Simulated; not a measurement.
# Cd4Na4O2, r2SCAN: a self-consistent calculation at fixed positions

Program: an electronic-structure code (development build), plane waves with its own PAW datasets. The cell is a known structure type with other elements put in, at an estimated volume. It was generated, and needn't be a real material.

## Input

Lengths are in Å, energies in eV and positions fractional. Keys for the starting density, mixing and convergence are left out.

```yaml
crystal:
  lattice:
    - [0.0, 0.0, 5.570182]
    - [6.376701, 0.0, 0.0]
    - [3.18835, 5.572505, -2.785091]
  atoms:
    - { symbol: Cd, position: [0.84922, 0.29914, 0.69844] }
    - { symbol: Cd, position: [0.15078, 0.70086, 0.30156] }
    - { symbol: Cd, position: [0.65078, 0.99758, 0.30156] }
    - { symbol: Cd, position: [0.34922, 0.00242, 0.69844] }
    - { symbol: Na, position: [0.59013, 0.58214, 0.18026] }
    - { symbol: Na, position: [0.40987, 0.41786, 0.81974] }
    - { symbol: Na, position: [0.90987, 0.7624, 0.81974] }
    - { symbol: Na, position: [0.09013, 0.2376, 0.18026] }
    - { symbol: O, position: [0.25, 0.5, 0.0] }
    - { symbol: O, position: [0.75, 0.5, 0.0] }
kpoints:
  mp_grid: { grid: [4, 3, 3], shift: [0.5, 0.0, 0.5] }
magnetization:
  spin_polarized: false
scf:
  occupations: { method: fermi_dirac, width: 0.0587 }
  lower_state_search: "off"
hamiltonian:
  pseudopotentials: { kind: paw }
  xc: r2scan
basis:
  ecutwfc: 500
```

## Result

- Free energy: -40161.6344 eV per cell, -4016.1634 eV per atom (its zero depends on the PAW datasets)
- Energy extrapolated to zero smearing: -40161.6079 eV per cell
- Valence electrons: 128
- k-points at the start of the run: 12
- Spin: not polarised

Electrons near each atom are the smooth valence density's integral over a sphere (radii in Å: Cd 1.40, Na 1.40, O 0.95). The spheres may overlap, only waves up to 11 Å⁻¹ are summed, and the values aren't ionic charges.

| Atom | Electrons |
|---|---|
| Cd 1 | 18.65 |
| Cd 2 | 18.65 |
| Cd 3 | 18.65 |
| Cd 4 | 18.65 |
| Na 5 | 8.79 |
| Na 6 | 8.79 |
| Na 7 | 8.79 |
| Na 8 | 8.79 |
| O 9 | 5.61 |
| O 10 | 5.61 |

Long-wave Fourier components of the smooth valence density, as its integral over the cell times exp(-iG·r), in electrons:

| h k l | d, Å | Re | Im |
|---|---|---|---|
| 0 0 1 | 5.572 | 2.77 | 0.00 |
| 0 1 0 | 5.535 | 0.12 | 0.00 |
| 0 1 1 | 5.535 | 0.12 | 0.00 |
| 1 1 1 | 3.352 | 21.6 | 0.00 |
| 1 1 -1 | 3.352 | -21.6 | 0.00 |
| 1 -1 0 | 3.352 | -21.6 | 0.00 |
| 1 -1 -2 | 3.352 | 21.6 | 0.00 |
| 0 1 2 | 3.210 | -40.3 | 0.00 |
| 0 1 -1 | 3.210 | -40.3 | 0.00 |
| 0 2 1 | 3.188 | -21.6 | 0.00 |
| 0 0 2 | 2.786 | -48.6 | 0.00 |
| 2 0 -1 | 2.785 | 68.0 | 0.00 |
| 0 2 0 | 2.767 | 7.21 | 0.00 |
| 0 2 2 | 2.767 | 7.21 | 0.00 |

This state isn't known to be the ground state.
